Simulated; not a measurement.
# P2Sr2Ag2, PBE with spin-orbit coupling: a self-consistent calculation at fixed positions

Program: an electronic-structure code (development build), plane waves with its own PAW datasets. The cell is a known structure type with other elements put in, at an estimated volume, with no exact symmetry. It was generated, and needn't be a real material.

## Input

Lengths are in Å, energies in eV and positions fractional. Keys for the starting density, mixing and convergence are left out.

```yaml
crystal:
  lattice:
    - [4.45299025, 0.00706969, -0.09938516]
    - [-2.22037262, 3.89429003, 0.1057788]
    - [-0.18551579, 0.12088817, 8.61704754]
  atoms:
    - { symbol: P, position: [0.321754, 0.684902, 0.270175] }
    - { symbol: P, position: [0.661293, 0.310664, 0.750385] }
    - { symbol: Sr, position: [0.997338, 0.987482, 0.019784] }
    - { symbol: Sr, position: [0.93829, 0.933687, 0.509209] }
    - { symbol: Ag, position: [0.304258, 0.637103, 0.757227] }
    - { symbol: Ag, position: [0.663861, 0.348157, 0.252382] }
kpoints:
  mp_grid: { grid: [5, 5, 2], shift: [0.5, 0.0, 0.0] }
magnetization:
  noncollinear: true
  spin_orbit: true
scf:
  occupations: { method: gaussian, width: 0.1157 }
hamiltonian:
  pseudopotentials: { kind: paw_fr }
  xc: pbe
basis:
  ecutwfc: 420
```

## Result

- Free energy: -23791.2835 eV per cell, -3965.2139 eV per atom (its zero depends on the PAW datasets)
- Energy extrapolated to zero smearing: -23791.2835 eV per cell
- Valence electrons: 68
- k-points at the start of the run: 26
- Spin: spinor wavefunctions, with every site's spin moment under 0.01 μB

Electrons near each atom are the smooth valence density's integral over a sphere (radii in Å: P 1.39, Sr 1.40, Ag 1.40). The spheres may overlap, only waves up to 11 Å⁻¹ are summed, and the values aren't ionic charges.

| Atom | Electrons |
|---|---|
| P 1 | 4.46 |
| P 2 | 4.43 |
| Sr 3 | 8.00 |
| Sr 4 | 8.02 |
| Ag 5 | 18.14 |
| Ag 6 | 18.15 |

Long-wave Fourier components of the smooth valence density, as the integral over the cell of the density times exp(-iG·r), in electrons:

| h k l | d, Å | Re | Im |
|---|---|---|---|
| 0 0 1 | 8.608 | -0.08 | -0.54 |
| 0 0 2 | 4.304 | -24.2 | 0.31 |
| 0 1 0 | 3.897 | -8.88 | 2.06 |
| 1 0 0 | 3.871 | -3.75 | 0.96 |
| 1 -1 0 | 3.857 | -4.84 | -1.39 |
| 1 -1 -1 | 3.591 | 21.2 | 1.89 |
| 0 1 1 | 3.588 | -17.4 | -2.84 |
| 1 0 -1 | 3.563 | -20.4 | -4.41 |
| 0 1 -1 | 3.512 | 17.8 | -0.09 |
| 1 0 1 | 3.499 | 21.1 | -0.55 |
| 1 -1 1 | 3.454 | -21.1 | -1.22 |
| 1 -1 -2 | 2.950 | 23.2 | 3.00 |
| 0 1 2 | 2.931 | 24.3 | 0.25 |
| 1 0 -2 | 2.913 | 19.1 | 5.13 |

This state isn't known to be the ground state.
